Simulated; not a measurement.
# Si4Pu2, PBE: a self-consistent calculation at fixed positions

Program: an electronic-structure code (development build), plane waves with its own PAW datasets. The cell matches entry 1537743 of the Crystallography Open Database, at 1.012 times its volume per atom.

## Input

Lengths are in Å, energies in eV and positions fractional. Keys for the starting density, mixing and convergence are left out.

```yaml
crystal:
  lattice:
    - [0.0, 3.982667, 0.0]
    - [3.982667, 0.0, 0.0]
    - [1.991334, 1.991334, -6.887093]
  atoms:
    - { symbol: Si, position: [0.417, 0.417, 0.166] }
    - { symbol: Si, position: [0.167, 0.667, 0.666] }
    - { symbol: Si, position: [0.333, 0.833, 0.334] }
    - { symbol: Si, position: [0.583, 0.583, 0.834] }
    - { symbol: Pu, position: [0.0, 0.0, 0.0] }
    - { symbol: Pu, position: [0.75, 0.25, 0.5] }
kpoints:
  mp_grid: { grid: [5, 5, 3], shift: [0.0, 0.0, 0.0] }
magnetization:
  spin_polarized: false
scf:
  occupations: { method: fermi_dirac }
  lower_state_search: "off"
hamiltonian:
  pseudopotentials: { kind: paw }
  xc: pbe
basis:
  ecutwfc: 420
```

## Result

- Free energy: -32686.3282 eV per cell, -5447.7214 eV per atom (its zero depends on the PAW datasets)
- Energy extrapolated to zero smearing: -32685.9068 eV per cell
- Valence electrons: 48
- k-points at the start of the run: 24
- Spin: not polarised

Electrons near each atom are the smooth valence density's integral over a sphere (radii in Å: Si 1.40, Pu 1.40). The spheres may overlap, only waves up to 11 Å⁻¹ are summed, and the values aren't ionic charges.

| Atom | Electrons |
|---|---|
| Si 1 | 3.79 |
| Si 2 | 3.79 |
| Si 3 | 3.79 |
| Si 4 | 3.79 |
| Pu 5 | 13.27 |
| Pu 6 | 13.27 |

Long-wave Fourier components of the smooth valence density, as the integral over the cell of the density times exp(-iG·r), in electrons:

| h k l | d, Å | Re | Im |
|---|---|---|---|
| 0 1 1 | 3.826 | 6.49 | 6.49 |
| 1 0 1 | 3.826 | 6.49 | -6.49 |
| 0 1 0 | 3.826 | 6.49 | -6.49 |
| 1 0 0 | 3.826 | 6.49 | 6.49 |
| 0 0 2 | 3.443 | 14.4 | 0.00 |
| 0 1 2 | 3.009 | 7.33 | -7.33 |
| 0 1 -1 | 3.009 | 7.33 | 7.33 |
| 1 0 2 | 3.009 | 7.33 | 7.33 |
| 1 0 -1 | 3.009 | 7.33 | -7.33 |
| 1 1 0 | 2.607 | 13.1 | 0.00 |
| 1 1 2 | 2.607 | 13.1 | 0.00 |
| 1 -1 1 | 2.607 | 13.1 | 0.00 |
| 1 -1 -1 | 2.607 | 13.1 | 0.00 |
| 0 1 3 | 2.266 | 5.03 | 5.03 |

This state isn't known to be the ground state.
